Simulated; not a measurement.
# As4Mn4Rb4, PBE: a self-consistent calculation at fixed positions

Program: an electronic-structure code (development build), plane waves with its own PAW datasets. The cell is strained, with displaced atoms. It was generated, and needn't be a real material.

## Input

Lengths are in Å, energies in eV and positions fractional. Keys for the starting density, mixing and convergence are left out.

```yaml
crystal:
  lattice:
    - [8.556645, -0.199425, -0.026434]
    - [-0.099712, 4.45095, -0.075671]
    - [4.2541, -0.238397, 7.912011]
  atoms:
    - { symbol: As, position: [0.402787, 0.507868, 0.185771] }
    - { symbol: As, position: [0.913236, 0.500549, 0.186319] }
    - { symbol: As, position: [0.351518, 0.983451, 0.813062] }
    - { symbol: As, position: [0.850701, 0.010618, 0.80718] }
    - { symbol: Mn, position: [0.99353, 0.997186, 0.009851] }
    - { symbol: Mn, position: [0.505926, 0.013013, 0.996837] }
    - { symbol: Mn, position: [0.251591, 0.498793, 0.002095] }
    - { symbol: Mn, position: [0.751101, 0.501492, 0.993925] }
    - { symbol: Rb, position: [0.176427, 0.482212, 0.638002] }
    - { symbol: Rb, position: [0.681683, 0.496685, 0.637358] }
    - { symbol: Rb, position: [0.079, 0.9944, 0.343417] }
    - { symbol: Rb, position: [0.583691, 0.996878, 0.353904] }
kpoints:
  mp_grid: { grid: [3, 4, 3], shift: [0.5, 0.0, 0.5] }
magnetization:
  spin_polarized: false
scf:
  occupations: { method: fermi_dirac }
  lower_state_search: "off"
hamiltonian:
  pseudopotentials: { kind: paw }
  xc: pbe
basis:
  ecutwfc: 420
```

## Result

- Free energy: -48087.1375 eV per cell, -4007.2615 eV per atom (its zero depends on the PAW datasets)
- Energy extrapolated to zero smearing: -48086.8135 eV per cell
- Valence electrons: 156
- k-points at the start of the run: 19
- Spin: not polarised

Electrons near each atom are the smooth valence density's integral over a sphere (radii in Å: As 1.40, Mn 1.40, Rb 1.40). The spheres may overlap, only waves up to 11 Å⁻¹ are summed, and the values aren't ionic charges.

| Atom | Electrons |
|---|---|
| As 1 | 14.07 |
| As 2 | 14.09 |
| As 3 | 14.04 |
| As 4 | 14.05 |
| Mn 5 | 14.18 |
| Mn 6 | 14.21 |
| Mn 7 | 14.23 |
| Mn 8 | 14.16 |
| Rb 9 | 7.50 |
| Rb 10 | 7.50 |
| Rb 11 | 7.52 |
| Rb 12 | 7.51 |

Long-wave Fourier components of the smooth valence density, as its integral over the cell times exp(-iG·r), in electrons:

| h k l | d, Å | Re | Im |
|---|---|---|---|
| 0 0 1 | 7.922 | 58.9 | -0.80 |
| 1 0 0 | 7.547 | 0.75 | 0.68 |
| 1 0 1 | 7.501 | -1.70 | -1.75 |
| 1 0 -1 | 4.508 | 1.37 | 1.56 |
| 1 0 2 | 4.478 | -2.99 | -1.86 |
| 0 1 0 | 4.445 | -0.09 | -0.13 |
| 2 0 1 | 4.275 | 0.06 | 2.40 |
| 0 0 2 | 3.961 | 8.43 | -1.71 |
| 0 1 -1 | 3.935 | -0.90 | -25.3 |
| 1 -1 1 | 3.923 | -0.68 | -1.62 |
| 1 -1 0 | 3.871 | -1.80 | 2.25 |
| 0 1 1 | 3.821 | 1.09 | 25.1 |
| 1 1 0 | 3.791 | 0.88 | 1.07 |
| 2 0 0 | 3.774 | 1.25 | 26.2 |

This state isn't known to be the ground state.
